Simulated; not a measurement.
# Co8Sn4, r2SCAN: a self-consistent calculation at fixed positions

Program: an electronic-structure code (development build), plane waves with its own PAW datasets. The cell is a known structure type with other elements put in, then strained and with its atoms displaced. It was generated, and needn't be a real material.

## Input

Lengths are in Å, energies in eV and positions fractional. Keys for the starting density, mixing and convergence are left out.

```yaml
crystal:
  lattice:
    - [5.407909, 0.02269, -0.093394]
    - [0.017351, 3.858224, 0.014913]
    - [-0.138889, 0.029004, 7.897915]
  atoms:
    - { symbol: Co, position: [0.013659, 0.249251, 0.211909] }
    - { symbol: Co, position: [0.493557, 0.733294, 0.705612] }
    - { symbol: Co, position: [0.529426, 0.235445, 0.271469] }
    - { symbol: Co, position: [0.947079, 0.735863, 0.783535] }
    - { symbol: Co, position: [0.194474, 0.287835, 0.581978] }
    - { symbol: Co, position: [0.34212, 0.719826, 0.065594] }
    - { symbol: Co, position: [0.653544, 0.253613, 0.949397] }
    - { symbol: Co, position: [0.83566, 0.754826, 0.416932] }
    - { symbol: Sn, position: [0.726112, 0.239629, 0.591939] }
    - { symbol: Sn, position: [0.766373, 0.755518, 0.109586] }
    - { symbol: Sn, position: [0.214521, 0.250303, 0.882924] }
    - { symbol: Sn, position: [0.282474, 0.75882, 0.398975] }
kpoints:
  mp_grid: { grid: [4, 5, 3], shift: [0.0, 0.5, 0.0] }
magnetization:
  spin_polarized: false
scf:
  occupations: { method: fermi_dirac }
  lower_state_search: "off"
hamiltonian:
  pseudopotentials: { kind: paw }
  xc: r2scan
basis:
  ecutwfc: 500
```

## Result

- Free energy: -65200.6540 eV per cell, -5433.3878 eV per atom (its zero depends on the PAW datasets)
- Energy extrapolated to zero smearing: -65200.3958 eV per cell
- Valence electrons: 192
- k-points at the start of the run: 31
- Spin: not polarised

Electrons near each atom are the smooth valence density's integral over a sphere (radii in Å: Co 1.39, Sn 1.40). The spheres may overlap, only waves up to 11 Å⁻¹ are summed, and the values aren't ionic charges.

| Atom | Electrons |
|---|---|
| Co 1 | 16.73 |
| Co 2 | 16.78 |
| Co 3 | 16.82 |
| Co 4 | 16.73 |
| Co 5 | 17.00 |
| Co 6 | 16.96 |
| Co 7 | 17.01 |
| Co 8 | 17.01 |
| Sn 9 | 12.65 |
| Sn 10 | 12.90 |
| Sn 11 | 12.70 |
| Sn 12 | 12.65 |

Long-wave Fourier components of the smooth valence density, as its integral over the cell times exp(-iG·r), in electrons:

| h k l | d, Å | Re | Im |
|---|---|---|---|
| 0 0 1 | 7.894 | 1.04 | -2.04 |
| 1 0 0 | 5.405 | -4.98 | 4.77 |
| 1 0 -1 | 4.534 | -11.8 | 1.69 |
| 1 0 1 | 4.389 | -4.77 | 2.01 |
| 0 0 2 | 3.947 | -5.82 | -5.86 |
| 0 1 0 | 3.858 | -5.77 | 0.08 |
| 0 1 1 | 3.477 | -8.35 | -7.59 |
| 0 1 -1 | 3.456 | 6.57 | 2.21 |
| 1 0 -2 | 3.242 | -0.19 | -8.44 |
| 1 1 0 | 3.154 | -4.50 | 5.74 |
| 1 0 2 | 3.136 | -10.6 | 3.38 |
| 1 -1 0 | 3.127 | 3.83 | 4.93 |
| 1 1 -1 | 2.943 | 13.1 | 4.70 |
| 1 -1 -1 | 2.934 | -9.13 | -7.34 |

This state isn't known to be the ground state.
